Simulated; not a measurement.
# Ge8Mo4, r2SCAN: a self-consistent calculation at fixed positions

Program: an electronic-structure code (development build), plane waves with its own PAW datasets. The cell is strained, with displaced atoms. It was generated, and needn't be a real material.

## Input

Lengths are in Å, energies in eV and positions fractional. Keys for the starting density, mixing and convergence are left out.

```yaml
crystal:
  lattice:
    - [6.616965, -0.022642, 0.041807]
    - [-0.012319, 3.583308, -0.000453]
    - [0.056564, -0.001127, 8.824562]
  atoms:
    - { symbol: Ge, position: [0.823762, 0.25817, 0.030606] }
    - { symbol: Ge, position: [0.595763, 0.757492, 0.53594] }
    - { symbol: Ge, position: [0.366279, 0.300977, 0.442818] }
    - { symbol: Ge, position: [0.12727, 0.786907, 0.965382] }
    - { symbol: Mo, position: [0.234053, 0.27633, 0.178721] }
    - { symbol: Mo, position: [0.257955, 0.827179, 0.689245] }
    - { symbol: Mo, position: [0.724492, 0.228882, 0.313776] }
    - { symbol: Mo, position: [0.721278, 0.727807, 0.847013] }
    - { symbol: Ge, position: [0.955315, 0.219916, 0.61286] }
    - { symbol: Ge, position: [0.560773, 0.714669, 0.126251] }
    - { symbol: Ge, position: [0.419692, 0.257221, 0.864303] }
    - { symbol: Ge, position: [0.093263, 0.70459, 0.316036] }
kpoints:
  mp_grid: { grid: [3, 5, 2], shift: [0.5, 0.5, 0.0] }
magnetization:
  spin_polarized: false
scf:
  occupations: { method: fermi_dirac }
  lower_state_search: "off"
hamiltonian:
  pseudopotentials: { kind: paw }
  xc: r2scan
basis:
  ecutwfc: 500
```

## Result

- Free energy: -54290.8840 eV per cell, -4524.2403 eV per atom (its zero depends on the PAW datasets)
- Energy extrapolated to zero smearing: -54290.8561 eV per cell
- Valence electrons: 168
- k-points at the start of the run: 16
- Spin: not polarised

Electrons near each atom are the smooth valence density's integral over a sphere (radii in Å: Ge 1.40, Mo 1.40). The spheres may overlap, only waves up to 11 Å⁻¹ are summed, and the values aren't ionic charges.

| Atom | Electrons |
|---|---|
| Ge 1 | 13.35 |
| Ge 2 | 13.14 |
| Ge 3 | 13.30 |
| Ge 4 | 13.10 |
| Mo 5 | 13.04 |
| Mo 6 | 12.68 |
| Mo 7 | 12.55 |
| Mo 8 | 12.65 |
| Ge 9 | 12.77 |
| Ge 10 | 13.15 |
| Ge 11 | 13.19 |
| Ge 12 | 13.37 |

Long-wave Fourier components of the smooth valence density, as its integral over the cell times exp(-iG·r), in electrons:

| h k l | d, Å | Re | Im |
|---|---|---|---|
| 0 0 1 | 8.824 | 6.41 | -5.28 |
| 1 0 0 | 6.616 | -8.10 | -5.21 |
| 1 0 1 | 5.326 | 3.39 | 2.97 |
| 1 0 -1 | 5.262 | 3.27 | 6.55 |
| 0 0 2 | 4.412 | 7.47 | 2.03 |
| 1 0 2 | 3.692 | -1.38 | 4.06 |
| 1 0 -2 | 3.649 | -6.31 | 15.0 |
| 0 1 0 | 3.583 | -2.08 | -1.20 |
| 0 1 -1 | 3.320 | 7.61 | -5.56 |
| 0 1 1 | 3.320 | -9.91 | 14.4 |
| 2 0 0 | 3.308 | -11.3 | -10.4 |
| 1 -1 0 | 3.160 | 2.78 | 2.11 |
| 1 1 0 | 3.142 | 6.53 | -3.22 |
| 2 0 1 | 3.111 | -25.8 | 0.26 |

This state isn't known to be the ground state.
